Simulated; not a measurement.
# Cr4O4Br4, PBE +U: a self-consistent calculation at fixed positions

Program: an electronic-structure code (development build), plane waves with its own PAW datasets. The cell matches entry 1534386 of the Crystallography Open Database, at 0.995 times its volume per atom.

## Input

Lengths are in Å, energies in eV and positions fractional. Keys for the starting density, mixing and convergence are left out.

```yaml
crystal:
  lattice:
    - [3.85617404, 3.22628902, 0.0]
    - [3.85617404, -3.22628902, 0.0]
    - [0.0, 0.0, 8.34522778]
  atoms:
    - { symbol: Cr, position: [0.25, 0.0, 0.102] }
    - { symbol: Cr, position: [0.75, 0.5, 0.102] }
    - { symbol: Cr, position: [0.25, 0.5, 0.898] }
    - { symbol: Cr, position: [0.75, 0.0, 0.898] }
    - { symbol: O, position: [0.0, 0.25, 0.965] }
    - { symbol: O, position: [0.5, 0.75, 0.965] }
    - { symbol: O, position: [0.0, 0.75, 0.035] }
    - { symbol: O, position: [0.5, 0.25, 0.035] }
    - { symbol: Br, position: [0.0, 0.25, 0.32] }
    - { symbol: Br, position: [0.5, 0.75, 0.32] }
    - { symbol: Br, position: [0.0, 0.75, 0.68] }
    - { symbol: Br, position: [0.5, 0.25, 0.68] }
kpoints:
  mp_grid: { grid: [4, 4, 2], shift: [0.0, 0.0, 0.0] }
magnetization:
  spin_polarized: true
scf:
  occupations: { method: fermi_dirac }
hamiltonian:
  pseudopotentials: { kind: paw }
  xc: pbe
  hubbard:
    projectors: all-electron-ortho-atomic
    sites:
      - { species: Cr, l: d, u_eff: 4.01 }
      - { species: O, l: p, u_eff: 1.45 }
basis:
  ecutwfc: 420
```

## Result

- Free energy: -26908.3633 eV per cell, -2242.3636 eV per atom (its zero depends on the PAW datasets)
- Energy extrapolated to zero smearing: -26908.3632 eV per cell
- Valence electrons: 108
- k-points at the start of the run: 14
- Spin: collinear
- Total spin moment of the cell: about 12.0 μB

Electrons near each atom are the smooth valence density's integral over a sphere (radii in Å: Cr 1.40, O 0.95, Br 1.40). The spheres may overlap, only waves up to 11 Å⁻¹ are summed, and the values aren't ionic charges. The spin moments are the program's own, from other spheres that don't overlap.

| Atom | Electrons | Spin moment, μB |
|---|---|---|
| Cr 1 | 13.82 | 2.50 |
| Cr 2 | 13.82 | 2.50 |
| Cr 3 | 13.82 | 2.50 |
| Cr 4 | 13.82 | 2.50 |
| O 5 | 5.81 | -0.06 |
| O 6 | 5.81 | -0.06 |
| O 7 | 5.81 | -0.06 |
| O 8 | 5.81 | -0.06 |
| Br 9 | 6.20 | -0.05 |
| Br 10 | 6.20 | -0.05 |
| Br 11 | 6.20 | -0.05 |
| Br 12 | 6.20 | -0.05 |

Long-wave Fourier components of the smooth valence density, as its integral over the cell times exp(-iG·r), in electrons:

| h k l | d, Å | Re | Im |
|---|---|---|---|
| 0 0 1 | 8.345 | 53.8 | 0.00 |
| 0 0 2 | 4.173 | 19.8 | 0.00 |
| 1 1 1 | 3.501 | -33.0 | 0.00 |
| 1 1 -1 | 3.501 | 33.0 | 0.00 |
| 1 -1 1 | 3.009 | -15.6 | 0.00 |
| 1 -1 -1 | 3.009 | 15.6 | 0.00 |
| 1 1 2 | 2.832 | -19.2 | 0.00 |
| 1 1 -2 | 2.832 | 19.2 | 0.00 |
| 0 0 3 | 2.782 | 10.9 | 0.00 |
| 1 -1 2 | 2.552 | -44.7 | 0.00 |
| 1 -1 -2 | 2.552 | 44.7 | 0.00 |
| 0 2 0 | 2.474 | 9.45 | 0.00 |
| 2 0 0 | 2.474 | -9.45 | 0.00 |
| 0 2 1 | 2.372 | 13.1 | 0.00 |

This state isn't known to be the ground state.
